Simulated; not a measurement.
# CrCa3O, r2SCAN: a self-consistent calculation at fixed positions

Program: an electronic-structure code (development build), plane waves with its own PAW datasets. The cell is a known structure type with other elements put in, at an estimated volume. It was generated, and needn't be a real material.

## Input

Lengths are in Å, energies in eV and positions fractional. Keys for the starting density, mixing and convergence are left out.

```yaml
crystal:
  lattice:
    - [4.65041584, 0.0, 0.0]
    - [0.0, 4.65041584, 0.0]
    - [0.0, 0.0, 4.65041584]
  atoms:
    - { symbol: Cr, position: [0.5, 0.5, 0.5] }
    - { symbol: Ca, position: [0.5, 0.0, 0.0] }
    - { symbol: Ca, position: [0.0, 0.5, 0.0] }
    - { symbol: Ca, position: [0.0, 0.0, 0.5] }
    - { symbol: O, position: [0.0, 0.0, 0.0] }
kpoints:
  mp_grid: { grid: [4, 4, 4], shift: [0.5, 0.5, 0.5] }
magnetization:
  spin_polarized: false
scf:
  occupations: { method: fermi_dirac }
  lower_state_search: "off"
hamiltonian:
  pseudopotentials: { kind: paw }
  xc: r2scan
basis:
  ecutwfc: 500
```

## Result

- Free energy: -9415.5955 eV per cell, -1883.1191 eV per atom (its zero depends on the PAW datasets)
- Energy extrapolated to zero smearing: -9415.4317 eV per cell
- Valence electrons: 50
- k-points at the start of the run: 4
- Spin: not polarised

Electrons near each atom are the smooth valence density's integral over a sphere (radii in Å: Cr 1.40, Ca 1.40, O 0.95). The spheres may overlap, only waves up to 11 Å⁻¹ are summed, and the values aren't ionic charges.

| Atom | Electrons |
|---|---|
| Cr 1 | 12.97 |
| Ca 2 | 8.62 |
| Ca 3 | 8.62 |
| Ca 4 | 8.62 |
| O 5 | 5.75 |

Long-wave Fourier components of the smooth valence density, as its integral over the cell times exp(-iG·r), in electrons:

| h k l | d, Å | Re | Im |
|---|---|---|---|
| 0 0 1 | 4.650 | 1.21 | 0.00 |
| 0 1 0 | 4.650 | 1.21 | 0.00 |
| 1 0 0 | 4.650 | 1.21 | 0.00 |
| 0 1 1 | 3.288 | 8.66 | 0.00 |
| 0 1 -1 | 3.288 | 8.66 | 0.00 |
| 1 0 1 | 3.288 | 8.66 | 0.00 |
| 1 0 -1 | 3.288 | 8.66 | 0.00 |
| 1 1 0 | 3.288 | 8.66 | 0.00 |
| 1 -1 0 | 3.288 | 8.66 | 0.00 |
| 1 1 1 | 2.685 | -19.6 | 0.00 |
| 1 1 -1 | 2.685 | -19.6 | 0.00 |
| 1 -1 1 | 2.685 | -19.6 | 0.00 |
| 1 -1 -1 | 2.685 | -19.6 | 0.00 |
| 0 0 2 | 2.325 | 24.7 | 0.00 |

This state isn't known to be the ground state.
